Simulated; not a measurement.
# ScTiO3, HSE06: a self-consistent calculation at fixed positions

Program: an electronic-structure code (development build), plane waves with its own PAW datasets. The cell is a known structure type with other elements put in, at an estimated volume. It was generated, and needn't be a real material.

## Input

Lengths are in Å, energies in eV and positions fractional. Keys for the starting density, mixing and convergence are left out.

```yaml
crystal:
  lattice:
    - [3.67018274, 0.0, 0.0]
    - [0.0, 3.67018274, 0.0]
    - [0.0, 0.0, 3.67018274]
  atoms:
    - { symbol: Sc, position: [0.5, 0.5, 0.5] }
    - { symbol: Ti, position: [0.0, 0.0, 0.0] }
    - { symbol: O, position: [0.5, 0.0, 0.0] }
    - { symbol: O, position: [0.0, 0.5, 0.0] }
    - { symbol: O, position: [0.0, 0.0, 0.5] }
kpoints:
  mp_grid: { grid: [3, 3, 3], shift: [0, 0, 0] }
magnetization:
  spin_polarized: false
scf:
  occupations: { method: fermi_dirac }
hamiltonian:
  pseudopotentials: { kind: paw }
  xc: hse06
basis:
  ecutwfc: 420
```

## Result

The hybrid ran on the mesh above. Its free energy and density were then corrected to a 5×5×5 mesh, by adding the change that a PBE run showed between the two meshes.

- Free energy: -6342.3513 eV per cell, -1268.4703 eV per atom (its zero depends on the PAW datasets)
- Valence electrons: 41
- k-points at the start of the run: 4
- Spin: not polarised

Electrons near each atom are the smooth valence density's integral over a sphere (radii in Å: Sc 1.40, Ti 1.40, O 0.95). The spheres may overlap, only waves up to 11 Å⁻¹ are summed, and the values aren't ionic charges.

| Atom | Electrons |
|---|---|
| Sc 1 | 9.24 |
| Ti 2 | 13.54 |
| O 3 | 5.89 |
| O 4 | 5.89 |
| O 5 | 5.89 |

Long-wave Fourier components of the smooth valence density, as the integral over the cell of the density times exp(-iG·r), in electrons:

| h k l | d, Å | Re | Im |
|---|---|---|---|
| 0 0 1 | 3.670 | 6.13 | 0.00 |
| 0 1 0 | 3.670 | 6.13 | 0.00 |
| 1 0 0 | 3.670 | 6.13 | 0.00 |
| 0 1 1 | 2.595 | 7.77 | 0.00 |
| 0 1 -1 | 2.595 | 7.77 | 0.00 |
| 1 0 1 | 2.595 | 7.77 | 0.00 |
| 1 0 -1 | 2.595 | 7.77 | 0.00 |
| 1 1 0 | 2.595 | 7.77 | 0.00 |
| 1 -1 0 | 2.595 | 7.77 | 0.00 |
| 1 1 1 | 2.119 | -9.20 | 0.00 |
| 1 1 -1 | 2.119 | -9.20 | 0.00 |
| 1 -1 1 | 2.119 | -9.20 | 0.00 |
| 1 -1 -1 | 2.119 | -9.20 | 0.00 |
| 0 0 2 | 1.835 | 15.9 | 0.00 |

This state isn't known to be the ground state.
